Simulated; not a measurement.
# Ir4Sb3S4, r2SCAN: a self-consistent calculation at fixed positions

Program: an electronic-structure code (development build), plane waves with its own PAW datasets. The cell is a crystal's, with a point defect. It was generated, and needn't be a real material.

## Input

Lengths are in Å, energies in eV and positions fractional. Keys for the starting density, mixing and convergence are left out.

```yaml
crystal:
  lattice:
    - [6.083282, 0.007472, -0.07311]
    - [0.007472, 6.126977, -0.053553]
    - [-0.07311, -0.053553, 6.112427]
  atoms:
    - { symbol: Ir, position: [0.019251, 0.263541, 0.974492] }
    - { symbol: Ir, position: [0.986744, 0.714659, 0.498028] }
    - { symbol: Ir, position: [0.475839, 0.263185, 0.497376] }
    - { symbol: Ir, position: [0.49137, 0.742496, 0.995212] }
    - { symbol: Sb, position: [0.398243, 0.622425, 0.380091] }
    - { symbol: Sb, position: [0.622181, 0.348901, 0.891085] }
    - { symbol: Sb, position: [0.117375, 0.618354, 0.903599] }
    - { symbol: S, position: [0.62274, 0.889727, 0.602472] }
    - { symbol: S, position: [0.388362, 0.117865, 0.139847] }
    - { symbol: S, position: [0.885773, 0.877322, 0.159206] }
    - { symbol: S, position: [0.102672, 0.11418, 0.629316] }
kpoints:
  mp_grid: { grid: [3, 3, 3], shift: [0.5, 0.0, 0.5] }
magnetization:
  spin_polarized: false
scf:
  occupations: { method: gaussian, width: 0.0191 }
  lower_state_search: "off"
hamiltonian:
  pseudopotentials: { kind: paw }
  xc: r2scan
total_charge: -2
basis:
  ecutwfc: 500
```

## Result

- Free energy: -70890.7747 eV per cell, -6444.6159 eV per atom (its zero depends on the PAW datasets)
- Energy extrapolated to zero smearing: -70890.7736 eV per cell
- Valence electrons: 139
- k-points at the start of the run: 14
- Spin: not polarised

Electrons near each atom are the smooth valence density's integral over a sphere (radii in Å: Ir 1.40, Sb 1.40, S 1.32). The spheres may overlap, only waves up to 11 Å⁻¹ are summed, and the values aren't ionic charges.

| Atom | Electrons |
|---|---|
| Ir 1 | 16.33 |
| Ir 2 | 16.03 |
| Ir 3 | 16.26 |
| Ir 4 | 16.24 |
| Sb 5 | 13.50 |
| Sb 6 | 13.38 |
| Sb 7 | 13.61 |
| S 8 | 5.44 |
| S 9 | 5.50 |
| S 10 | 5.42 |
| S 11 | 5.34 |

Long-wave Fourier components of the smooth valence density, as its integral over the cell times exp(-iG·r), in electrons:

| h k l | d, Å | Re | Im |
|---|---|---|---|
| 0 1 0 | 6.126 | -18.2 | 6.90 |
| 0 0 1 | 6.110 | 9.32 | 7.69 |
| 1 0 0 | 6.082 | -9.52 | -10.5 |
| 0 1 -1 | 4.365 | -14.0 | -2.28 |
| 1 0 -1 | 4.363 | 11.1 | -5.38 |
| 1 1 0 | 4.321 | 8.39 | 11.9 |
| 1 -1 0 | 4.312 | -2.47 | 0.51 |
| 0 1 1 | 4.289 | 4.18 | -10.4 |
| 1 0 1 | 4.260 | 1.97 | 10.5 |
| 1 1 -1 | 3.578 | 3.04 | -30.3 |
| 1 -1 -1 | 3.531 | -17.6 | 33.5 |
| 1 -1 1 | 3.515 | -5.92 | 17.5 |
| 1 1 1 | 3.480 | 2.60 | -30.9 |
| 0 2 0 | 3.063 | -40.2 | -11.2 |

This state isn't known to be the ground state.
